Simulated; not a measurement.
# K2Cl8PtRb2, PBE: a self-consistent calculation at fixed positions

Program: an electronic-structure code (development build), plane waves with its own PAW datasets. The cell is a known structure type with other elements put in, at an estimated volume. It was generated, and needn't be a real material.

## Input

Lengths are in Å, energies in eV and positions fractional. Keys for the starting density, mixing and convergence are left out.

```yaml
crystal:
  lattice:
    - [5.793825, 3.45092, 0.0]
    - [5.793825, -3.45092, 0.0]
    - [3.397915, 0.0, -9.356012]
  atoms:
    - { symbol: K, position: [0.1336, 0.1336, 0.6018] }
    - { symbol: K, position: [0.8664, 0.8664, 0.3982] }
    - { symbol: Cl, position: [0.9191, 0.9191, 0.691] }
    - { symbol: Cl, position: [0.0809, 0.0809, 0.309] }
    - { symbol: Cl, position: [0.8981, 0.3693, 0.865] }
    - { symbol: Cl, position: [0.6307, 0.1019, 0.135] }
    - { symbol: Cl, position: [0.1019, 0.6307, 0.135] }
    - { symbol: Cl, position: [0.3693, 0.8981, 0.865] }
    - { symbol: Pt, position: [0.0, 0.0, 0.0] }
    - { symbol: Rb, position: [0.3732, 0.3732, 0.8335] }
    - { symbol: Rb, position: [0.6268, 0.6268, 0.1665] }
    - { symbol: Cl, position: [0.3472, 0.3472, 0.499] }
    - { symbol: Cl, position: [0.6528, 0.6528, 0.501] }
kpoints:
  mp_grid: { grid: [3, 3, 2], shift: [0.0, 0.0, 0.5] }
magnetization:
  spin_polarized: false
scf:
  occupations: { method: fermi_dirac, width: 0.029 }
  lower_state_search: "off"
hamiltonian:
  pseudopotentials: { kind: paw }
  xc: pbe
basis:
  ecutwfc: 420
```

## Result

- Free energy: -30781.3817 eV per cell, -2367.7986 eV per atom (its zero depends on the PAW datasets)
- Energy extrapolated to zero smearing: -30781.3486 eV per cell
- Valence electrons: 110
- k-points at the start of the run: 6
- Spin: not polarised

Electrons near each atom are the smooth valence density's integral over a sphere (radii in Å: K 1.40, Cl 1.28, Pt 1.40, Rb 1.40). The spheres may overlap, only waves up to 11 Å⁻¹ are summed, and the values aren't ionic charges.

| Atom | Electrons |
|---|---|
| K 1 | 8.16 |
| K 2 | 8.16 |
| Cl 3 | 6.18 |
| Cl 4 | 6.18 |
| Cl 5 | 6.24 |
| Cl 6 | 6.24 |
| Cl 7 | 6.24 |
| Cl 8 | 6.24 |
| Pt 9 | 16.96 |
| Rb 10 | 7.45 |
| Rb 11 | 7.45 |
| Cl 12 | 6.17 |
| Cl 13 | 6.17 |

Long-wave Fourier components of the smooth valence density, as its integral over the cell times exp(-iG·r), in electrons:

| h k l | d, Å | Re | Im |
|---|---|---|---|
| 0 0 1 | 9.356 | 11.1 | 0.00 |
| 0 1 0 | 5.830 | 20.6 | 0.00 |
| 1 0 0 | 5.830 | 20.6 | 0.00 |
| 1 1 1 | 5.613 | 21.3 | 0.00 |
| 1 1 0 | 5.446 | 12.9 | 0.00 |
| 0 1 1 | 5.412 | 17.1 | 0.00 |
| 1 0 1 | 5.412 | 17.1 | 0.00 |
| 0 0 2 | 4.678 | 12.1 | 0.00 |
| 0 1 -1 | 4.586 | -3.61 | 0.00 |
| 1 0 -1 | 4.586 | -3.61 | 0.00 |
| 1 1 2 | 4.360 | 9.35 | 0.00 |
| 1 1 -1 | 4.133 | 10.2 | 0.00 |
| 0 1 2 | 4.025 | 10.2 | 0.00 |
| 1 0 2 | 4.025 | 10.2 | 0.00 |

This state isn't known to be the ground state.
